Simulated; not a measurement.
# O2N4H8C2, r2SCAN: a self-consistent calculation at fixed positions

Program: an electronic-structure code (development build), plane waves with its own PAW datasets. The cell is a crystal's, with a point defect. It was generated, and needn't be a real material.

## Input

Lengths are in Å, energies in eV and positions fractional. Keys for the starting density, mixing and convergence are left out.

```yaml
crystal:
  lattice:
    - [5.636241, -0.02431, 0.132484]
    - [-0.02431, 5.679524, -0.026899]
    - [0.111298, -0.022597, 4.747625]
  atoms:
    - { symbol: O, position: [0.97088, 0.503329, 0.595884] }
    - { symbol: O, position: [0.504582, 0.006114, 0.407759] }
    - { symbol: "N", position: [0.135308, 0.653107, 0.177435] }
    - { symbol: "N", position: [0.656458, 0.853833, 0.822053] }
    - { symbol: "N", position: [0.868743, 0.353141, 0.175748] }
    - { symbol: "N", position: [0.352481, 0.142093, 0.815381] }
    - { symbol: H, position: [0.25854, 0.763832, 0.281546] }
    - { symbol: H, position: [0.758928, 0.744212, 0.696224] }
    - { symbol: C, position: [0.747125, 0.247145, 0.303633] }
    - { symbol: H, position: [0.241916, 0.2448, 0.705009] }
    - { symbol: H, position: [0.140517, 0.653722, 0.957101] }
    - { symbol: H, position: [0.653861, 0.860969, 0.035144] }
    - { symbol: H, position: [0.853642, 0.368553, 0.988924] }
    - { symbol: H, position: [0.358159, 0.140866, 0.033579] }
    - { symbol: H, position: [0.989158, 0.477226, 0.326608] }
    - { symbol: C, position: [0.502271, 0.002202, 0.682354] }
kpoints:
  mp_grid: { grid: [3, 3, 4], shift: [0.5, 0.0, 0.5] }
magnetization:
  spin_polarized: false
scf:
  occupations: { method: fermi_dirac }
  lower_state_search: "off"
hamiltonian:
  pseudopotentials: { kind: paw }
  xc: r2scan
total_charge: -1
basis:
  ecutwfc: 500
```

## Result

- Free energy: -3295.8994 eV per cell, -205.9937 eV per atom (its zero depends on the PAW datasets)
- Energy extrapolated to zero smearing: -3295.8173 eV per cell
- Valence electrons: 49
- k-points at the start of the run: 18
- Spin: not polarised

Electrons near each atom are the smooth valence density's integral over a sphere (radii in Å: O 0.95, N 1.02, H 0.66, C 1.06). The spheres may overlap, only waves up to 11 Å⁻¹ are summed, and the values aren't ionic charges.

| Atom | Electrons |
|---|---|
| O 1 | 5.57 |
| O 2 | 5.94 |
| N 3 | 5.16 |
| N 4 | 5.56 |
| N 5 | 6.09 |
| N 6 | 5.70 |
| H 7 | 0.88 |
| H 8 | 0.93 |
| C 9 | 4.88 |
| H 10 | 0.92 |
| H 11 | 0.91 |
| H 12 | 0.95 |
| H 13 | 1.17 |
| H 14 | 0.91 |
| H 15 | 0.80 |
| C 16 | 5.42 |

Long-wave Fourier components of the smooth valence density, as its integral over the cell times exp(-iG·r), in electrons:

| h k l | d, Å | Re | Im |
|---|---|---|---|
| 0 1 0 | 5.679 | 2.67 | -2.30 |
| 1 0 0 | 5.631 | -1.47 | 3.80 |
| 0 0 1 | 4.744 | -1.90 | -0.05 |
| 1 -1 0 | 4.015 | -22.6 | -1.40 |
| 1 1 0 | 3.982 | -18.7 | -0.15 |
| 1 0 1 | 3.715 | 2.66 | -7.40 |
| 0 1 -1 | 3.657 | 1.16 | -4.11 |
| 0 1 1 | 3.624 | -2.75 | 6.54 |
| 1 0 -1 | 3.547 | 0.07 | 3.90 |
| 1 -1 1 | 3.127 | 6.84 | 11.1 |
| 1 1 1 | 3.091 | 5.42 | -12.4 |
| 1 1 -1 | 3.011 | 4.54 | 13.0 |
| 1 -1 -1 | 3.006 | 5.40 | -9.13 |
| 0 2 0 | 2.840 | 3.37 | -0.40 |

This state isn't known to be the ground state.
